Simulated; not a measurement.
# Cr2F6, r2SCAN: a self-consistent calculation at fixed positions

Program: an electronic-structure code (development build), plane waves with its own PAW datasets. The cell matches entry 2102658 of the Crystallography Open Database, at 1.035 times its volume per atom.

## Input

Lengths are in Å, energies in eV and positions fractional. Keys for the starting density, mixing and convergence are left out.

```yaml
crystal:
  lattice:
    - [2.3455412, 1.3541958, 4.44073019]
    - [-2.3455412, 1.3541958, 4.44073019]
    - [0.0, -2.70840171, 4.44073019]
  atoms:
    - { symbol: Cr, position: [0.0, 0.0, 0.0], spin: 3.0 }
    - { symbol: Cr, position: [0.5, 0.5, 0.5], spin: -3.0 }
    - { symbol: F, position: [0.91, 0.59, 0.25] }
    - { symbol: F, position: [0.25, 0.91, 0.59] }
    - { symbol: F, position: [0.59, 0.25, 0.91] }
    - { symbol: F, position: [0.09, 0.41, 0.75] }
    - { symbol: F, position: [0.75, 0.09, 0.41] }
    - { symbol: F, position: [0.41, 0.75, 0.09] }
kpoints:
  mp_grid: { grid: [5, 5, 5], shift: [0.5, 0.5, 0.5] }
magnetization:
  spin_polarized: true
scf:
  occupations: { method: fermi_dirac }
hamiltonian:
  pseudopotentials: { kind: paw }
  xc: r2scan
basis:
  ecutwfc: 500
```

## Result

- Free energy: -11631.2581 eV per cell, -1453.9073 eV per atom (its zero depends on the PAW datasets)
- Energy extrapolated to zero smearing: -11631.2581 eV per cell
- Valence electrons: 70
- k-points at the start of the run: 23
- Spin: collinear
- Total spin moment of the cell: about 0.0 μB

Electrons near each atom are the smooth valence density's integral over a sphere (radii in Å: Cr 1.40, F 0.96). The spheres may overlap, only waves up to 11 Å⁻¹ are summed, and the values aren't ionic charges. The spin moments are the program's own, from other spheres that don't overlap.

| Atom | Electrons | Spin moment, μB |
|---|---|---|
| Cr 1 | 14.26 | 2.37 |
| Cr 2 | 14.26 | -2.37 |
| F 3 | 6.79 | 0.00 |
| F 4 | 6.79 | 0.00 |
| F 5 | 6.79 | 0.00 |
| F 6 | 6.79 | 0.00 |
| F 7 | 6.79 | 0.00 |
| F 8 | 6.79 | 0.00 |

Long-wave Fourier components of the smooth valence density, as its integral over the cell times exp(-iG·r), in electrons:

| h k l | d, Å | Re | Im |
|---|---|---|---|
| 0 1 1 | 3.468 | 20.7 | 0.00 |
| 1 0 1 | 3.468 | 20.7 | 0.00 |
| 1 1 0 | 3.468 | 20.7 | 0.00 |
| 1 2 1 | 2.576 | 15.8 | 0.00 |
| 2 1 1 | 2.576 | 15.8 | 0.00 |
| 1 1 2 | 2.576 | 15.8 | 0.00 |
| 1 -1 0 | 2.345 | 1.52 | 0.00 |
| 0 1 -1 | 2.345 | 1.52 | 0.00 |
| 1 0 -1 | 2.345 | 1.52 | 0.00 |
| 2 2 2 | 2.220 | -11.9 | 0.00 |
| 0 2 1 | 2.074 | -21.6 | 0.00 |
| 1 2 0 | 2.074 | 21.6 | 0.00 |
| 2 0 1 | 2.074 | 21.6 | 0.00 |
| 2 1 0 | 2.074 | -21.6 | 0.00 |

This state isn't known to be the ground state.
